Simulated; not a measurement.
# NGeCa3, PBE: a self-consistent calculation at fixed positions

Program: an electronic-structure code (development build), plane waves with its own PAW datasets. The cell is a known structure type with other elements put in, at an estimated volume. It was generated, and needn't be a real material.

## Input

Lengths are in Å, energies in eV and positions fractional. Keys for the starting density, mixing and convergence are left out.

```yaml
crystal:
  lattice:
    - [4.740851, 0.0, 0.0]
    - [0.0, 4.740851, 0.0]
    - [0.0, 0.0, 4.740851]
  atoms:
    - { symbol: "N", position: [0.5, 0.5, 0.5] }
    - { symbol: Ge, position: [0.0, 0.0, 0.0] }
    - { symbol: Ca, position: [0.0, 0.5, 0.5] }
    - { symbol: Ca, position: [0.5, 0.0, 0.5] }
    - { symbol: Ca, position: [0.5, 0.5, 0.0] }
kpoints:
  mp_grid: { grid: [4, 4, 4], shift: [0.0, 0.0, 0.0] }
magnetization:
  spin_polarized: false
scf:
  occupations: { method: fermi_dirac, width: 0.0116 }
  lower_state_search: "off"
hamiltonian:
  pseudopotentials: { kind: paw }
  xc: pbe
basis:
  ecutwfc: 420
```

## Result

- Free energy: -10133.2442 eV per cell, -2026.6488 eV per atom (its zero depends on the PAW datasets)
- Energy extrapolated to zero smearing: -10133.2436 eV per cell
- Valence electrons: 49
- k-points at the start of the run: 10
- Spin: not polarised

Electrons near each atom are the smooth valence density's integral over a sphere (radii in Å: N 1.02, Ge 1.40, Ca 1.40). The spheres may overlap, only waves up to 11 Å⁻¹ are summed, and the values aren't ionic charges.

| Atom | Electrons |
|---|---|
| N 1 | 4.81 |
| Ge 2 | 12.76 |
| Ca 3 | 8.62 |
| Ca 4 | 8.62 |
| Ca 5 | 8.62 |

Long-wave Fourier components of the smooth valence density, as its integral over the cell times exp(-iG·r), in electrons:

| h k l | d, Å | Re | Im |
|---|---|---|---|
| 0 0 1 | 4.741 | -0.21 | 0.00 |
| 0 1 0 | 4.741 | -0.21 | 0.00 |
| 1 0 0 | 4.741 | -0.21 | 0.00 |
| 0 1 1 | 3.352 | 8.09 | 0.00 |
| 0 1 -1 | 3.352 | 8.09 | 0.00 |
| 1 0 1 | 3.352 | 8.09 | 0.00 |
| 1 0 -1 | 3.352 | 8.09 | 0.00 |
| 1 1 0 | 3.352 | 8.09 | 0.00 |
| 1 -1 0 | 3.352 | 8.09 | 0.00 |
| 1 1 1 | 2.737 | 21.4 | 0.00 |
| 1 1 -1 | 2.737 | 21.4 | 0.00 |
| 1 -1 1 | 2.737 | 21.4 | 0.00 |
| 1 -1 -1 | 2.737 | 21.4 | 0.00 |
| 0 0 2 | 2.370 | 24.5 | 0.00 |

This state isn't known to be the ground state.
